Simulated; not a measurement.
# O2LiCr, a composed functional: a self-consistent calculation at fixed positions

Program: an electronic-structure code (development build), plane waves with its own PAW datasets. The cell matches entry 1532839 of the Crystallography Open Database, at 0.993 times its volume per atom.

## Input

Lengths are in Å, energies in eV and positions fractional. Keys for the starting density, mixing and convergence are left out.

```yaml
crystal:
  lattice:
    - [2.894503, 0.0, 0.0]
    - [-1.447252, 2.506713, 0.0]
    - [0.0, -1.671139, 4.799597]
  atoms:
    - { symbol: O, position: [0.2416, 0.4832, 0.7248], spin: 0.0 }
    - { symbol: O, position: [0.7584, 0.5168, 0.2752], spin: 0.0 }
    - { symbol: Li, position: [0.0, 0.0, 0.0], spin: 0.0 }
    - { symbol: Cr, position: [0.5, 0.0, 0.5], spin: 3.0 }
kpoints:
  mp_grid: { grid: [4, 5, 2], shift: [0, 0, 0] }
magnetization:
  spin_polarized: true
scf:
  occupations: { method: fermi_dirac }
hamiltonian:
  pseudopotentials: { kind: paw }
  xc: { preset: r2scan0, exx: 0.091 }
basis:
  ecutwfc: 500
```

## Result

The hybrid ran on the mesh above. Its free energy and density were then corrected to a 7×7×4 mesh, by adding the change that an r2SCAN run showed between the two meshes.

- Free energy: -4728.6842 eV per cell, -1182.1711 eV per atom (its zero depends on the PAW datasets)
- Valence electrons: 29
- Spin: collinear
- Total spin moment of the cell: about 3.0 μB

Electrons near each atom are the smooth valence density's integral over a sphere (radii in Å: O 0.95, Li 1.40, Cr 1.40). The spheres may overlap, only waves up to 11 Å⁻¹ are summed, and the values aren't ionic charges. The spin moments are the program's own, from other spheres that don't overlap.

| Atom | Electrons | Spin moment, μB |
|---|---|---|
| O 1 | 5.82 | 0.04 |
| O 2 | 5.82 | 0.04 |
| Li 3 | 3.31 | 0.00 |
| Cr 4 | 14.19 | 2.45 |

Long-wave Fourier components of the smooth valence density, as its integral over the cell times exp(-iG·r), in electrons:

| h k l | d, Å | Re | Im |
|---|---|---|---|
| 0 0 1 | 4.800 | -10.9 | 0.00 |
| 0 1 -1 | 2.470 | -5.99 | 0.00 |
| 1 0 0 | 2.470 | -5.99 | 0.00 |
| 1 -1 0 | 2.470 | -5.99 | 0.00 |
| 0 0 2 | 2.400 | 2.37 | 0.00 |
| 0 1 0 | 2.367 | 1.99 | 0.00 |
| 1 0 -1 | 2.367 | 1.99 | 0.00 |
| 1 -1 1 | 2.367 | 1.99 | 0.00 |
| 0 1 -2 | 2.057 | 14.6 | 0.00 |
| 1 -1 -1 | 2.057 | 14.6 | 0.00 |
| 1 0 1 | 2.057 | 14.6 | 0.00 |
| 0 1 1 | 1.891 | -3.33 | 0.00 |
| 1 0 -2 | 1.891 | -3.33 | 0.00 |
| 1 -1 2 | 1.891 | -3.33 | 0.00 |

This state isn't known to be the ground state. A hybrid can settle in a wrong state on a partly filled d or f shell, so these values are doubtful.
